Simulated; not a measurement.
# CdHgO2, PBEsol with spin-orbit coupling: a self-consistent calculation at fixed positions

Program: an electronic-structure code (development build), plane waves with its own PAW datasets. The cell is strained, with displaced atoms. It was generated, and needn't be a real material.

## Input

Lengths are in Å, energies in eV and positions fractional. Keys for the starting density, mixing and convergence are left out.

```yaml
crystal:
  lattice:
    - [2.924152, 1.716749, -0.001409]
    - [2.909875, -1.692211, 0.016404]
    - [0.112207, 0.030849, -5.769182]
  atoms:
    - { symbol: Cd, position: [0.994305, 0.009817, 0.986499] }
    - { symbol: Hg, position: [0.571696, 0.499287, 0.511836] }
    - { symbol: O, position: [0.39318, 0.293101, 0.183673] }
    - { symbol: O, position: [0.662014, 0.701252, 0.797676] }
kpoints:
  mp_grid: { grid: [6, 6, 3], shift: [0.0, 0.0, 0.5] }
magnetization:
  noncollinear: true
  spin_orbit: true
scf:
  occupations: { method: fermi_dirac }
hamiltonian:
  pseudopotentials: { kind: paw_fr }
  xc: pbesol
basis:
  ecutwfc: 420
```

## Result

- Free energy: -23013.4104 eV per cell, -5753.3526 eV per atom (its zero depends on the PAW datasets)
- Energy extrapolated to zero smearing: -23013.4097 eV per cell
- Valence electrons: 52
- k-points at the start of the run: 56
- Spin: spinor wavefunctions, with every site's spin moment under 0.01 μB

Electrons near each atom are the smooth valence density's integral over a sphere (radii in Å: Cd 1.40, Hg 1.40, O 0.95). The spheres may overlap, only waves up to 11 Å⁻¹ are summed, and the values aren't ionic charges.

| Atom | Electrons |
|---|---|
| Cd 1 | 18.92 |
| Hg 2 | 18.80 |
| O 3 | 5.55 |
| O 4 | 5.70 |

Long-wave Fourier components of the smooth valence density, as its integral over the cell times exp(-iG·r), in electrons:

| h k l | d, Å | Re | Im |
|---|---|---|---|
| 0 0 1 | 5.769 | 4.28 | 2.96 |
| 1 0 0 | 2.954 | -3.47 | 6.81 |
| 0 1 0 | 2.933 | -1.44 | -0.91 |
| 1 1 0 | 2.917 | 19.6 | -4.84 |
| 0 0 2 | 2.885 | 18.3 | -0.33 |
| 1 0 1 | 2.648 | 14.3 | -3.21 |
| 1 1 1 | 2.621 | 7.53 | 5.72 |
| 0 1 -1 | 2.615 | 29.3 | -1.16 |
| 0 1 1 | 2.614 | 15.1 | -1.07 |
| 1 0 -1 | 2.611 | 26.0 | -5.46 |
| 1 1 -1 | 2.585 | -5.61 | 4.20 |
| 1 0 2 | 2.082 | 2.73 | 6.68 |
| 1 1 2 | 2.068 | 22.6 | -3.50 |
| 0 1 -2 | 2.057 | 6.50 | -4.00 |

This state isn't known to be the ground state.
